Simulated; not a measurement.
# SnSb, a composed functional: a self-consistent calculation at fixed positions

Program: an electronic-structure code (development build), plane waves with its own PAW datasets. The cell is a known structure type with other elements put in, then strained and with its atoms displaced. It was generated, and needn't be a real material.

## Input

Lengths are in Å, energies in eV and positions fractional. Keys for the starting density, mixing and convergence are left out.

```yaml
crystal:
  lattice:
    - [-0.100692, 3.004473, 3.041745]
    - [2.96779, -0.027551, 2.968604]
    - [2.972133, 2.935675, -0.031895]
  atoms:
    - { symbol: Sn, position: [0.004563, 0.006933, 0.001199] }
    - { symbol: Sb, position: [0.507821, 0.513271, 0.492143] }
kpoints:
  mp_grid: { grid: [5, 5, 5], shift: [0.0, 0.5, 0.5] }
magnetization:
  spin_polarized: false
scf:
  occupations: { method: gaussian, width: 0.0102 }
  lower_state_search: "off"
hamiltonian:
  pseudopotentials: { kind: paw }
  xc:
    exchange: { pbe: { weight: 1.0, kappa: 0.505, mu: 0.2046 } }
    correlation: { pbe: { weight: 1.0, beta: 0.0654 } }
basis:
  ecutwfc: 420
```

## Result

- Free energy: -12467.5641 eV per cell, -6233.7820 eV per atom (its zero depends on the PAW datasets)
- Energy extrapolated to zero smearing: -12467.5641 eV per cell
- Valence electrons: 29
- k-points at the start of the run: 63
- Spin: not polarised

Electrons near each atom are the smooth valence density's integral over a sphere (radii in Å: Sn 1.40, Sb 1.40). The spheres may overlap, only waves up to 11 Å⁻¹ are summed, and the values aren't ionic charges.

| Atom | Electrons |
|---|---|
| Sn 1 | 12.22 |
| Sb 2 | 13.14 |

Long-wave Fourier components of the smooth valence density, as its integral over the cell times exp(-iG·r), in electrons:

| h k l | d, Å | Re | Im |
|---|---|---|---|
| 1 0 0 | 3.567 | -0.81 | 0.23 |
| 0 0 1 | 3.459 | -0.80 | -0.56 |
| 0 1 0 | 3.454 | -0.78 | 0.43 |
| 1 1 1 | 3.412 | -0.78 | 0.10 |
| 1 1 0 | 3.020 | 17.0 | -1.77 |
| 0 1 1 | 3.018 | 17.1 | -0.72 |
| 1 0 1 | 2.982 | 16.9 | -0.29 |
| 1 0 -1 | 2.172 | 12.2 | -0.75 |
| 1 -1 0 | 2.156 | 12.1 | 0.30 |
| 2 1 1 | 2.136 | 11.9 | -1.44 |
| 0 1 -1 | 2.108 | 11.7 | -1.02 |
| 1 2 1 | 2.099 | 11.6 | -1.71 |
| 1 1 2 | 2.088 | 11.6 | -0.69 |
| 1 -1 -1 | 1.854 | -0.62 | 0.18 |

This state isn't known to be the ground state.
